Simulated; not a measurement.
# Si2P2Sc, PBE0: a self-consistent calculation at fixed positions

Program: an electronic-structure code (development build), plane waves with its own PAW datasets. The cell is a known structure type with other elements put in, then strained and with its atoms displaced. It was generated, and needn't be a real material.

## Input

Lengths are in Å, energies in eV and positions fractional. Keys for the starting density, mixing and convergence are left out.

```yaml
crystal:
  lattice:
    - [0.007565, 4.147471, 0.028993]
    - [4.161033, 0.007565, -0.050041]
    - [2.144575, 2.042594, -4.984983]
  atoms:
    - { symbol: Si, position: [0.356266, 0.295846, 0.319298] }
    - { symbol: Si, position: [0.586334, 0.651462, 0.801607] }
    - { symbol: P, position: [0.750202, 0.290291, 0.489831] }
    - { symbol: P, position: [0.238038, 0.806659, 0.531138] }
    - { symbol: Sc, position: [0.009291, 0.100015, 0.896351] }
kpoints:
  mp_grid: { grid: [3, 3, 3], shift: [0, 0, 0] }
magnetization:
  spin_polarized: false
scf:
  occupations: { method: gaussian, width: 0.0162 }
hamiltonian:
  pseudopotentials: { kind: paw }
  xc: pbe0
basis:
  ecutwfc: 420
```

## Result

The hybrid ran on the mesh above. Its free energy and density were then corrected to a 5×5×4 mesh, by adding the change that a PBE run showed between the two meshes.

- Free energy: -4919.1339 eV per cell, -983.8268 eV per atom (its zero depends on the PAW datasets)
- Valence electrons: 29
- k-points at the start of the run: 14
- Spin: not polarised

Electrons near each atom are the smooth valence density's integral over a sphere (radii in Å: Si 1.40, P 1.39, Sc 1.40). The spheres may overlap, only waves up to 11 Å⁻¹ are summed, and the values aren't ionic charges.

| Atom | Electrons |
|---|---|
| Si 1 | 4.16 |
| Si 2 | 3.45 |
| P 3 | 4.79 |
| P 4 | 5.08 |
| Sc 5 | 9.41 |

Long-wave Fourier components of the smooth valence density, as its integral over the cell times exp(-iG·r), in electrons:

| h k l | d, Å | Re | Im |
|---|---|---|---|
| 0 0 1 | 4.973 | -0.31 | 5.81 |
| 0 1 1 | 3.871 | 3.39 | 1.29 |
| 1 0 0 | 3.847 | 4.91 | -0.98 |
| 1 0 1 | 3.809 | 4.39 | 4.69 |
| 0 1 0 | 3.805 | 4.75 | -4.76 |
| 1 1 1 | 2.943 | 4.90 | 0.90 |
| 1 -1 0 | 2.931 | 3.71 | 2.10 |
| 0 1 2 | 2.624 | 5.59 | 2.82 |
| 1 0 -1 | 2.607 | 4.43 | -3.11 |
| 1 0 2 | 2.572 | 1.83 | 4.56 |
| 0 1 -1 | 2.563 | 2.53 | -4.59 |
| 1 -1 -1 | 2.556 | 7.72 | 0.62 |
| 1 1 2 | 2.541 | 6.41 | 2.14 |
| 1 1 0 | 2.525 | 5.86 | -4.13 |

This state isn't known to be the ground state.
